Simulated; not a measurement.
# LuSe, PBE: a self-consistent calculation at fixed positions

Program: an electronic-structure code (development build), plane waves with its own PAW datasets. The cell is a known structure type with other elements put in, then strained and with its atoms displaced. It was generated, and needn't be a real material.

## Input

Lengths are in Å, energies in eV and positions fractional. Keys for the starting density, mixing and convergence are left out.

```yaml
crystal:
  lattice:
    - [0.01331, 2.95104, 2.956422]
    - [2.951694, 0.011202, 2.95853]
    - [2.955376, 2.95683, 0.007521]
  atoms:
    - { symbol: Lu, position: [0.962226, 0.962498, 0.021234] }
    - { symbol: Se, position: [0.479859, 0.475807, 0.537871] }
kpoints:
  mp_grid: { grid: [5, 5, 5], shift: [0.5, 0.5, 0.5] }
magnetization:
  spin_polarized: false
scf:
  occupations: { method: fermi_dirac }
  lower_state_search: "off"
hamiltonian:
  pseudopotentials: { kind: paw }
  xc: pbe
basis:
  ecutwfc: 420
```

## Result

- Free energy: -20204.3435 eV per cell, -10102.1718 eV per atom (its zero depends on the PAW datasets)
- Energy extrapolated to zero smearing: -20204.3223 eV per cell
- Valence electrons: 41
- k-points at the start of the run: 63
- Spin: not polarised

Electrons near each atom are the smooth valence density's integral over a sphere (radii in Å: Lu 1.40, Se 1.40). The spheres may overlap, only waves up to 11 Å⁻¹ are summed, and the values aren't ionic charges.

| Atom | Electrons |
|---|---|
| Lu 1 | 22.80 |
| Se 2 | 15.13 |

Long-wave Fourier components of the smooth valence density, as its integral over the cell times exp(-iG·r), in electrons:

| h k l | d, Å | Re | Im |
|---|---|---|---|
| 1 1 1 | 3.418 | 5.54 | 5.68 |
| 0 0 1 | 3.407 | 6.74 | 0.35 |
| 0 1 0 | 3.401 | 6.19 | 2.51 |
| 1 0 0 | 3.398 | 6.14 | 2.84 |
| 1 1 0 | 2.954 | 25.5 | 10.7 |
| 1 0 1 | 2.948 | 27.5 | 0.57 |
| 0 1 1 | 2.947 | 27.6 | 0.82 |
| 1 1 2 | 2.090 | 20.8 | 1.09 |
| 1 2 1 | 2.090 | 19.0 | 8.69 |
| 2 1 1 | 2.089 | 19.0 | 8.50 |
| 0 1 -1 | 2.085 | 19.7 | 7.80 |
| 1 0 -1 | 2.083 | 19.8 | 7.63 |
| 1 -1 0 | 2.078 | 21.1 | -0.18 |
| 2 2 1 | 1.784 | 1.11 | 5.89 |

This state isn't known to be the ground state.
